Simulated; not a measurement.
# Ga2H2Ge2Ca2, PBE: a self-consistent calculation at fixed positions

Program: an electronic-structure code (development build), plane waves with its own PAW datasets. The cell is strained, with displaced atoms. It was generated, and needn't be a real material.

## Input

Lengths are in Å, energies in eV and positions fractional. Keys for the starting density, mixing and convergence are left out.

```yaml
crystal:
  lattice:
    - [6.102697, 3.385284, 0.200743]
    - [-2.077678, 3.460534, -0.059778]
    - [0.150614, 0.007145, 4.715769]
  atoms:
    - { symbol: Ga, position: [0.326552, 0.969832, 0.580916] }
    - { symbol: Ga, position: [0.857755, 0.51142, 0.556898] }
    - { symbol: H, position: [0.325359, 0.000883, 0.921251] }
    - { symbol: H, position: [0.838748, 0.487629, 0.891803] }
    - { symbol: Ge, position: [0.181371, 0.471551, 0.412693] }
    - { symbol: Ge, position: [0.655442, 0.981502, 0.411643] }
    - { symbol: Ca, position: [0.002286, 0.990793, 0.03201] }
    - { symbol: Ca, position: [0.456746, 0.486033, 0.988169] }
kpoints:
  mp_grid: { grid: [3, 5, 4], shift: [0.0, 0.5, 0.5] }
magnetization:
  spin_polarized: false
scf:
  occupations: { method: fermi_dirac }
  lower_state_search: "off"
hamiltonian:
  pseudopotentials: { kind: paw }
  xc: pbe
total_charge: 2
basis:
  ecutwfc: 420
```

## Result

- Free energy: -19841.2779 eV per cell, -2480.1597 eV per atom (its zero depends on the PAW datasets)
- Energy extrapolated to zero smearing: -19841.2078 eV per cell
- Valence electrons: 74
- k-points at the start of the run: 30
- Spin: not polarised

Electrons near each atom are the smooth valence density's integral over a sphere (radii in Å: Ga 1.40, H 0.66, Ge 1.40, Ca 1.40). The spheres may overlap, only waves up to 11 Å⁻¹ are summed, and the values aren't ionic charges.

| Atom | Electrons |
|---|---|
| Ga 1 | 12.34 |
| Ga 2 | 12.18 |
| H 3 | 0.69 |
| H 4 | 0.66 |
| Ge 5 | 13.09 |
| Ge 6 | 12.78 |
| Ca 7 | 8.37 |
| Ca 8 | 8.41 |

Long-wave Fourier components of the smooth valence density, as its integral over the cell times exp(-iG·r), in electrons:

| h k l | d, Å | Re | Im |
|---|---|---|---|
| 1 0 0 | 6.966 | 0.54 | -4.85 |
| 0 0 1 | 4.709 | -23.6 | -3.23 |
| 0 1 0 | 4.033 | -0.11 | 1.72 |
| 1 0 1 | 4.007 | 0.79 | -1.77 |
| 1 0 -1 | 3.803 | -1.65 | 0.27 |
| 1 -1 0 | 3.541 | -7.46 | 3.21 |
| 2 0 0 | 3.483 | -7.63 | 4.31 |
| 1 1 0 | 3.441 | -10.9 | 1.12 |
| 0 1 -1 | 3.106 | 1.95 | -1.30 |
| 0 1 1 | 3.021 | -0.59 | -2.37 |
| 1 -1 1 | 2.905 | 41.1 | -4.42 |
| 2 0 1 | 2.879 | 7.91 | 3.53 |
| 1 1 1 | 2.784 | 41.4 | 3.55 |
| 1 1 -1 | 2.773 | 12.3 | 0.32 |

This state isn't known to be the ground state.
